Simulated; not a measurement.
# NaF6P, r2SCAN: a self-consistent calculation at fixed positions

Program: an electronic-structure code (development build), plane waves with its own PAW datasets. The cell is strained, with displaced atoms. It was generated, and needn't be a real material.

## Input

Lengths are in Å, energies in eV and positions fractional. Keys for the starting density, mixing and convergence are left out.

```yaml
crystal:
  lattice:
    - [-0.035881, 3.899354, 3.978387]
    - [3.677037, 0.130947, 3.81156]
    - [3.787196, 3.842685, 0.020788]
  atoms:
    - { symbol: Na, position: [0.506254, 0.490619, 0.508964] }
    - { symbol: F, position: [0.80533, 0.179735, 0.241547] }
    - { symbol: F, position: [0.197029, 0.788808, 0.214037] }
    - { symbol: F, position: [0.221153, 0.773302, 0.797286] }
    - { symbol: F, position: [0.789498, 0.196852, 0.793889] }
    - { symbol: F, position: [0.221397, 0.195968, 0.794804] }
    - { symbol: F, position: [0.802358, 0.77372, 0.211298] }
    - { symbol: P, position: [0.980637, 0.994084, 0.028315] }
kpoints:
  mp_grid: { grid: [4, 4, 4], shift: [0.0, 0.0, 0.5] }
magnetization:
  spin_polarized: false
scf:
  occupations: { method: gaussian, width: 0.0361 }
  lower_state_search: "off"
hamiltonian:
  pseudopotentials: { kind: paw }
  xc: r2scan
basis:
  ecutwfc: 500
```

## Result

- Free energy: -7111.5938 eV per cell, -888.9492 eV per atom (its zero depends on the PAW datasets)
- Energy extrapolated to zero smearing: -7111.5938 eV per cell
- Valence electrons: 56
- k-points at the start of the run: 32
- Spin: not polarised

Electrons near each atom are the smooth valence density's integral over a sphere (radii in Å: Na 1.40, F 0.96, P 1.39). The spheres may overlap, only waves up to 11 Å⁻¹ are summed, and the values aren't ionic charges.

| Atom | Electrons |
|---|---|
| Na 1 | 8.48 |
| F 2 | 6.95 |
| F 3 | 6.95 |
| F 4 | 6.84 |
| F 5 | 6.86 |
| F 6 | 6.81 |
| F 7 | 6.92 |
| P 8 | 11.47 |

Long-wave Fourier components of the smooth valence density, as its integral over the cell times exp(-iG·r), in electrons:

| h k l | d, Å | Re | Im |
|---|---|---|---|
| 1 0 0 | 4.497 | 5.16 | 0.08 |
| 1 1 1 | 4.444 | 3.74 | 0.30 |
| 0 0 1 | 4.415 | 3.61 | -0.29 |
| 0 1 0 | 4.246 | 5.14 | 0.68 |
| 1 1 0 | 3.879 | 22.9 | 2.11 |
| 1 0 1 | 3.801 | 22.7 | -4.59 |
| 0 1 1 | 3.747 | 22.5 | 0.61 |
| 2 1 1 | 2.785 | -0.26 | -2.12 |
| 1 0 -1 | 2.749 | -0.66 | 1.29 |
| 1 1 2 | 2.697 | -0.82 | 0.36 |
| 0 1 -1 | 2.650 | -0.57 | 2.04 |
| 1 2 1 | 2.644 | -0.49 | -0.42 |
| 1 -1 0 | 2.641 | 0.38 | -0.27 |
| 2 1 0 | 2.381 | -6.87 | 1.00 |

This state isn't known to be the ground state.
